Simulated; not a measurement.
# Rb6F12Tl2, PBE: a self-consistent calculation at fixed positions

Program: an electronic-structure code (development build), plane waves with its own PAW datasets. The cell is disordered. It was generated, and needn't be a real material.

## Input

Lengths are in Å, energies in eV and positions fractional. Keys for the starting density, mixing and convergence are left out.

```yaml
crystal:
  lattice:
    - [6.67295, 0.798075, -0.699447]
    - [0.067167, 7.064709, -0.111581]
    - [0.387089, 0.786971, 8.54219]
  atoms:
    - { symbol: Rb, position: [0.533162, 0.335213, 0.395078] }
    - { symbol: Rb, position: [0.387387, 0.719156, 0.826097] }
    - { symbol: F, position: [0.023957, 0.234125, 0.969373] }
    - { symbol: F, position: [0.615197, 0.239071, 0.066514] }
    - { symbol: F, position: [0.273899, 0.279834, 0.974363] }
    - { symbol: F, position: [0.56656, 0.479724, 0.094787] }
    - { symbol: Rb, position: [0.968756, 0.030594, 0.603536] }
    - { symbol: Rb, position: [0.229191, 0.997755, 0.207604] }
    - { symbol: Rb, position: [0.90558, 0.521926, 0.73928] }
    - { symbol: Rb, position: [0.752066, 0.794627, 0.144002] }
    - { symbol: F, position: [0.604475, 0.111437, 0.759762] }
    - { symbol: F, position: [0.016588, 0.839505, 0.919711] }
    - { symbol: F, position: [0.113799, 0.573916, 0.008841] }
    - { symbol: F, position: [0.127711, 0.386838, 0.173649] }
    - { symbol: F, position: [0.846229, 0.124801, 0.272682] }
    - { symbol: F, position: [0.265564, 0.78819, 0.494355] }
    - { symbol: F, position: [0.524004, 0.382886, 0.707947] }
    - { symbol: F, position: [0.751385, 0.871435, 0.827641] }
    - { symbol: Tl, position: [0.088795, 0.569782, 0.396254] }
    - { symbol: Tl, position: [0.593755, 0.812299, 0.496287] }
kpoints:
  mp_grid: { grid: [3, 3, 2], shift: [0.5, 0.5, 0.0] }
magnetization:
  spin_polarized: false
scf:
  occupations: { method: fermi_dirac }
  lower_state_search: "off"
hamiltonian:
  pseudopotentials: { kind: paw }
  xc: pbe
basis:
  ecutwfc: 420
```

## Result

- Free energy: -52183.4522 eV per cell, -2609.1726 eV per atom (its zero depends on the PAW datasets)
- Energy extrapolated to zero smearing: -52183.1937 eV per cell
- Valence electrons: 164
- k-points at the start of the run: 10
- Spin: not polarised

Electrons near each atom are the smooth valence density's integral over a sphere (radii in Å: Rb 1.40, F 0.96, Tl 1.40). The spheres may overlap, only waves up to 11 Å⁻¹ are summed, and the values aren't ionic charges.

| Atom | Electrons |
|---|---|
| Rb 1 | 7.49 |
| Rb 2 | 7.49 |
| F 3 | 6.51 |
| F 4 | 6.49 |
| F 5 | 6.48 |
| F 6 | 6.58 |
| Rb 7 | 7.48 |
| Rb 8 | 7.48 |
| Rb 9 | 7.49 |
| Rb 10 | 7.49 |
| F 11 | 6.51 |
| F 12 | 6.60 |
| F 13 | 6.55 |
| F 14 | 6.58 |
| F 15 | 6.63 |
| F 16 | 6.72 |
| F 17 | 6.59 |
| F 18 | 6.60 |
| Tl 19 | 11.25 |
| Tl 20 | 11.24 |

Long-wave Fourier components of the smooth valence density, as its integral over the cell times exp(-iG·r), in electrons:

| h k l | d, Å | Re | Im |
|---|---|---|---|
| 0 0 1 | 8.547 | 12.3 | -1.22 |
| 0 1 0 | 6.982 | -4.84 | 3.82 |
| 1 0 0 | 6.689 | 3.96 | 3.19 |
| 0 1 1 | 5.643 | -14.4 | -11.5 |
| 1 0 -1 | 5.423 | 18.6 | 4.16 |
| 0 1 -1 | 5.199 | 3.42 | -22.0 |
| 1 1 0 | 5.188 | 2.11 | 20.7 |
| 1 0 1 | 5.125 | 0.24 | -9.95 |
| 1 -1 0 | 4.537 | -0.76 | 9.07 |
| 1 1 1 | 4.468 | -10.1 | 8.09 |
| 1 1 -1 | 4.402 | -3.60 | 4.32 |
| 0 0 2 | 4.274 | 7.99 | 3.15 |
| 1 -1 -1 | 4.173 | 11.2 | -3.61 |
| 1 -1 1 | 3.861 | 15.7 | -1.81 |

This state isn't known to be the ground state.
